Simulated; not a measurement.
# Bi4Cu4, a composed functional: a self-consistent calculation at fixed positions

Program: an electronic-structure code (development build), plane waves with its own PAW datasets. The cell is a slab in vacuum. It was generated, and needn't be a real material.

## Input

Lengths are in Å, energies in eV and positions fractional. Keys for the starting density, mixing and convergence are left out.

```yaml
crystal:
  lattice:
    - [4.226059, 0.0, 0.0]
    - [-0.017879, 7.84559, 0.0]
    - [0.0, 0.0, 21.11200681]
  atoms:
    - { symbol: Bi, position: [0.494151, 0.161957, 0.53470515], spin: 0.0 }
    - { symbol: Bi, position: [0.48151, 0.840751, 0.4026145], spin: 0.0 }
    - { symbol: Cu, position: [0.980238, 0.38145, 0.53077883], spin: 1.0 }
    - { symbol: Cu, position: [0.997496, 0.557921, 0.40737195], spin: 1.0 }
    - { symbol: Bi, position: [0.00368, 0.751189, 0.52925884], spin: 0.0 }
    - { symbol: Bi, position: [0.989246, 0.240645, 0.40418658], spin: 0.0 }
    - { symbol: Cu, position: [0.490683, 0.511929, 0.46903535], spin: 1.0 }
    - { symbol: Cu, position: [0.510625, 0.497217, 0.5973855], spin: 1.0 }
kpoints:
  mp_grid: { grid: [4, 3, 1], shift: [0.5, 0.0, 0.0] }
magnetization:
  spin_polarized: true
scf:
  occupations: { method: fermi_dirac }
hamiltonian:
  pseudopotentials: { kind: paw }
  xc: { exchange: slater, correlation: pbe }
efield:
  axis: 3
  dipole_correction: true
basis:
  ecutwfc: 420
```

## Result

- Free energy: -74039.0811 eV per cell, -9254.8851 eV per atom (its zero depends on the PAW datasets)
- Energy extrapolated to zero smearing: -74039.0007 eV per cell
- Valence electrons: 136
- k-points at the start of the run: 6
- Spin: collinear, with every site's spin moment under 0.01 μB

Electrons near each atom are the smooth valence density's integral over a sphere (radii in Å: Bi 1.40, Cu 1.40). The spheres may overlap, only waves up to 11 Å⁻¹ are summed, and the values aren't ionic charges.

| Atom | Electrons |
|---|---|
| Bi 1 | 12.72 |
| Bi 2 | 12.66 |
| Cu 3 | 18.48 |
| Cu 4 | 18.46 |
| Bi 5 | 12.67 |
| Bi 6 | 12.73 |
| Cu 7 | 18.43 |
| Cu 8 | 18.11 |

Long-wave Fourier components of the smooth valence density, as the integral over the cell of the density times exp(-iG·r), in electrons:

| h k l | d, Å | Re | Im |
|---|---|---|---|
| 0 0 1 | 21.112 | -122 | -10.5 |
| 0 0 2 | 10.556 | 83.8 | 15.0 |
| 0 1 0 | 7.846 | -51.5 | -4.91 |
| 0 1 1 | 7.354 | 51.5 | 2.24 |
| 0 1 -1 | 7.354 | 40.9 | 8.44 |
| 0 0 3 | 7.037 | -37.4 | -11.0 |
| 0 1 2 | 6.297 | -41.7 | -2.51 |
| 0 1 -2 | 6.297 | -22.9 | -10.3 |
| 0 0 4 | 5.278 | -1.89 | 0.08 |
| 0 1 3 | 5.239 | 26.0 | 6.15 |
| 0 1 -3 | 5.239 | 2.95 | 8.74 |
| 0 1 4 | 4.379 | -9.92 | -11.7 |
| 0 1 -4 | 4.379 | 13.2 | -4.00 |
| 1 0 0 | 4.226 | 0.10 | 1.30 |

This state isn't known to be the ground state.
